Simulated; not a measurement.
# Cr4Cl8, PBE: a self-consistent calculation at fixed positions

Program: an electronic-structure code (development build), plane waves with its own PAW datasets. The cell is strained, with displaced atoms. It was generated, and needn't be a real material.

## Input

Lengths are in Å, energies in eV and positions fractional. Keys for the starting density, mixing and convergence are left out.

```yaml
crystal:
  lattice:
    - [5.860148, -0.015369, 0.016754]
    - [-0.017041, 6.473566, -0.023204]
    - [0.019564, -0.024437, 6.807152]
  atoms:
    - { symbol: Cr, position: [0.986263, 0.00093, 0.006646] }
    - { symbol: Cr, position: [0.02179, 0.992675, 0.47127] }
    - { symbol: Cr, position: [0.49417, 0.522805, 0.249147] }
    - { symbol: Cr, position: [0.493594, 0.496947, 0.77401] }
    - { symbol: Cl, position: [0.307463, 0.371785, 0.003006] }
    - { symbol: Cl, position: [0.288833, 0.355356, 0.495143] }
    - { symbol: Cl, position: [0.722879, 0.654567, 0.997558] }
    - { symbol: Cl, position: [0.734237, 0.656518, 0.494608] }
    - { symbol: Cl, position: [0.780284, 0.122897, 0.236688] }
    - { symbol: Cl, position: [0.770873, 0.148906, 0.75308] }
    - { symbol: Cl, position: [0.233963, 0.868488, 0.214504] }
    - { symbol: Cl, position: [0.235793, 0.852012, 0.75574] }
kpoints:
  mp_grid: { grid: [3, 3, 3], shift: [0.5, 0.5, 0.0] }
magnetization:
  spin_polarized: false
scf:
  occupations: { method: fermi_dirac }
  lower_state_search: "off"
hamiltonian:
  pseudopotentials: { kind: paw }
  xc: pbe
basis:
  ecutwfc: 420
```

## Result

- Free energy: -22149.8719 eV per cell, -1845.8227 eV per atom (its zero depends on the PAW datasets)
- Energy extrapolated to zero smearing: -22149.4232 eV per cell
- Valence electrons: 112
- k-points at the start of the run: 14
- Spin: not polarised

Electrons near each atom are the smooth valence density's integral over a sphere (radii in Å: Cr 1.40, Cl 1.28). The spheres may overlap, only waves up to 11 Å⁻¹ are summed, and the values aren't ionic charges.

| Atom | Electrons |
|---|---|
| Cr 1 | 13.52 |
| Cr 2 | 13.12 |
| Cr 3 | 13.37 |
| Cr 4 | 13.46 |
| Cl 5 | 6.44 |
| Cl 6 | 6.25 |
| Cl 7 | 6.31 |
| Cl 8 | 6.24 |
| Cl 9 | 6.36 |
| Cl 10 | 6.22 |
| Cl 11 | 6.34 |
| Cl 12 | 6.22 |

Long-wave Fourier components of the smooth valence density, as the integral over the cell of the density times exp(-iG·r), in electrons:

| h k l | d, Å | Re | Im |
|---|---|---|---|
| 0 0 1 | 6.807 | 4.34 | -3.15 |
| 0 1 0 | 6.473 | 1.07 | 3.18 |
| 1 0 0 | 5.860 | -2.20 | -1.18 |
| 0 1 -1 | 4.708 | -2.76 | 3.59 |
| 0 1 1 | 4.674 | 1.21 | -2.94 |
| 1 0 1 | 4.454 | -2.52 | -0.86 |
| 1 0 -1 | 4.429 | -1.96 | 4.43 |
| 1 -1 0 | 4.356 | 49.2 | 1.40 |
| 1 1 0 | 4.333 | 48.7 | 0.85 |
| 1 -1 1 | 3.684 | 2.81 | -1.23 |
| 1 1 -1 | 3.656 | 5.87 | 3.36 |
| 1 1 1 | 3.654 | 2.63 | 0.02 |
| 1 -1 -1 | 3.654 | -0.65 | 6.39 |
| 0 0 2 | 3.404 | 0.19 | 4.15 |

This state isn't known to be the ground state. Spin polarisation was switched off, and a magnetic state may lie much lower.
